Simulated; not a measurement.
# Ta3Sn6, PBEsol: a self-consistent calculation at fixed positions

Program: an electronic-structure code (development build), plane waves with its own PAW datasets. The cell is a known structure type with other elements put in, then strained and with its atoms displaced. It was generated, and needn't be a real material.

## Input

Lengths are in Å, energies in eV and positions fractional. Keys for the starting density, mixing and convergence are left out.

```yaml
crystal:
  lattice:
    - [2.723146, 4.640825, 0.033174]
    - [-2.651382, 4.599392, 0.025972]
    - [0.011111, 0.052689, 8.244448]
  atoms:
    - { symbol: Ta, position: [0.495085, 0.541286, 0.490606] }
    - { symbol: Ta, position: [0.503971, 0.999725, 0.841101] }
    - { symbol: Ta, position: [0.99831, 0.50124, 0.171901] }
    - { symbol: Sn, position: [0.136966, 0.19265, 0.49714] }
    - { symbol: Sn, position: [0.854064, 0.324688, 0.826075] }
    - { symbol: Sn, position: [0.702196, 0.144266, 0.154064] }
    - { symbol: Sn, position: [0.827296, 0.827335, 0.48881] }
    - { symbol: Sn, position: [0.17653, 0.639568, 0.83489] }
    - { symbol: Sn, position: [0.31701, 0.870708, 0.180042] }
kpoints:
  mp_grid: { grid: [4, 4, 3], shift: [0.5, 0.0, 0.5] }
magnetization:
  spin_polarized: false
scf:
  occupations: { method: fermi_dirac }
  lower_state_search: "off"
hamiltonian:
  pseudopotentials: { kind: paw }
  xc: pbesol
basis:
  ecutwfc: 420
```

## Result

- Free energy: -65115.8327 eV per cell, -7235.0925 eV per atom (its zero depends on the PAW datasets)
- Energy extrapolated to zero smearing: -65115.7374 eV per cell
- Valence electrons: 123
- k-points at the start of the run: 24
- Spin: not polarised

Electrons near each atom are the smooth valence density's integral over a sphere (radii in Å: Ta 1.40, Sn 1.40). The spheres may overlap, only waves up to 11 Å⁻¹ are summed, and the values aren't ionic charges.

| Atom | Electrons |
|---|---|
| Ta 1 | 10.94 |
| Ta 2 | 10.91 |
| Ta 3 | 10.97 |
| Sn 4 | 12.33 |
| Sn 5 | 12.30 |
| Sn 6 | 12.33 |
| Sn 7 | 12.33 |
| Sn 8 | 12.28 |
| Sn 9 | 12.35 |

Long-wave Fourier components of the smooth valence density, as its integral over the cell times exp(-iG·r), in electrons:

| h k l | d, Å | Re | Im |
|---|---|---|---|
| 0 0 1 | 8.244 | -0.29 | -2.06 |
| 1 0 0 | 4.677 | 6.42 | 0.78 |
| 1 1 0 | 4.619 | -1.63 | -3.51 |
| 0 1 0 | 4.614 | 2.02 | 0.00 |
| 0 0 2 | 4.122 | -0.45 | 3.43 |
| 1 0 1 | 4.083 | -0.93 | 0.43 |
| 1 0 -1 | 4.053 | -2.24 | -0.84 |
| 1 1 1 | 4.052 | 0.90 | 3.40 |
| 0 1 1 | 4.034 | 3.83 | -9.20 |
| 0 1 -1 | 4.019 | -0.23 | 2.72 |
| 1 1 -1 | 4.008 | 3.68 | 4.31 |
| 1 0 2 | 3.106 | 1.80 | 3.01 |
| 1 1 2 | 3.095 | -3.86 | -0.54 |
| 0 1 2 | 3.080 | -1.33 | -4.51 |

This state isn't known to be the ground state.
